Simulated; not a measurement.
# Ni3Se2Pb2S, PBE: a self-consistent calculation at fixed positions

Program: an electronic-structure code (development build), plane waves with its own PAW datasets. The cell is a crystal's, with a point defect. It was generated, and needn't be a real material.

## Input

Lengths are in Å, energies in eV and positions fractional. Keys for the starting density, mixing and convergence are left out.

```yaml
crystal:
  lattice:
    - [3.024212, 4.998869, 0.05148]
    - [-2.819082, 4.880437, -0.054603]
    - [0.021563, -3.294631, 4.839078]
  atoms:
    - { symbol: Ni, position: [0.00228, 0.000606, 0.500437] }
    - { symbol: Ni, position: [0.504629, 0.997478, 0.503967] }
    - { symbol: Ni, position: [0.008479, 0.495465, 0.501947] }
    - { symbol: Se, position: [0.277372, 0.282022, 0.840863] }
    - { symbol: Se, position: [0.717772, 0.714798, 0.153153] }
    - { symbol: Pb, position: [0.496106, 0.501246, 0.500163] }
    - { symbol: Pb, position: [0.997777, 0.995852, 0.000719] }
    - { symbol: S, position: [0.499385, 0.510456, 0.13005] }
kpoints:
  mp_grid: { grid: [4, 4, 4], shift: [0.5, 0.5, 0.0] }
magnetization:
  spin_polarized: false
scf:
  occupations: { method: gaussian, width: 0.0116 }
  lower_state_search: "off"
hamiltonian:
  pseudopotentials: { kind: paw }
  xc: pbe
basis:
  ecutwfc: 420
```

## Result

- Free energy: -53166.1235 eV per cell, -6645.7654 eV per atom (its zero depends on the PAW datasets)
- Energy extrapolated to zero smearing: -53166.1235 eV per cell
- Valence electrons: 120
- k-points at the start of the run: 32
- Spin: not polarised

Electrons near each atom are the smooth valence density's integral over a sphere (radii in Å: Ni 1.38, Se 1.40, Pb 1.40, S 1.32). The spheres may overlap, only waves up to 11 Å⁻¹ are summed, and the values aren't ionic charges.

| Atom | Electrons |
|---|---|
| Ni 1 | 17.65 |
| Ni 2 | 17.73 |
| Ni 3 | 17.67 |
| Se 4 | 15.83 |
| Se 5 | 15.57 |
| Pb 6 | 12.30 |
| Pb 7 | 11.98 |
| S 8 | 6.59 |

Long-wave Fourier components of the smooth valence density, as its integral over the cell times exp(-iG·r), in electrons:

| h k l | d, Å | Re | Im |
|---|---|---|---|
| 1 0 0 | 4.874 | 6.68 | -0.81 |
| 0 0 1 | 4.836 | -30.2 | -2.22 |
| 1 1 -1 | 4.676 | 13.8 | 3.36 |
| 0 1 0 | 4.628 | 6.11 | 0.31 |
| 0 1 -1 | 4.143 | -22.4 | -2.13 |
| 1 0 -1 | 4.121 | -22.0 | -1.50 |
| 1 1 0 | 4.078 | -15.7 | 0.02 |
| 1 0 1 | 3.004 | 14.9 | 3.04 |
| 1 1 -2 | 2.925 | 16.1 | 2.18 |
| 2 1 -1 | 2.918 | 20.5 | -0.82 |
| 1 -1 0 | 2.918 | 24.8 | 2.00 |
| 0 1 1 | 2.879 | 14.0 | 2.79 |
| 1 2 -1 | 2.818 | 19.7 | -0.21 |
| 1 -1 1 | 2.540 | 24.1 | -3.20 |

This state isn't known to be the ground state.
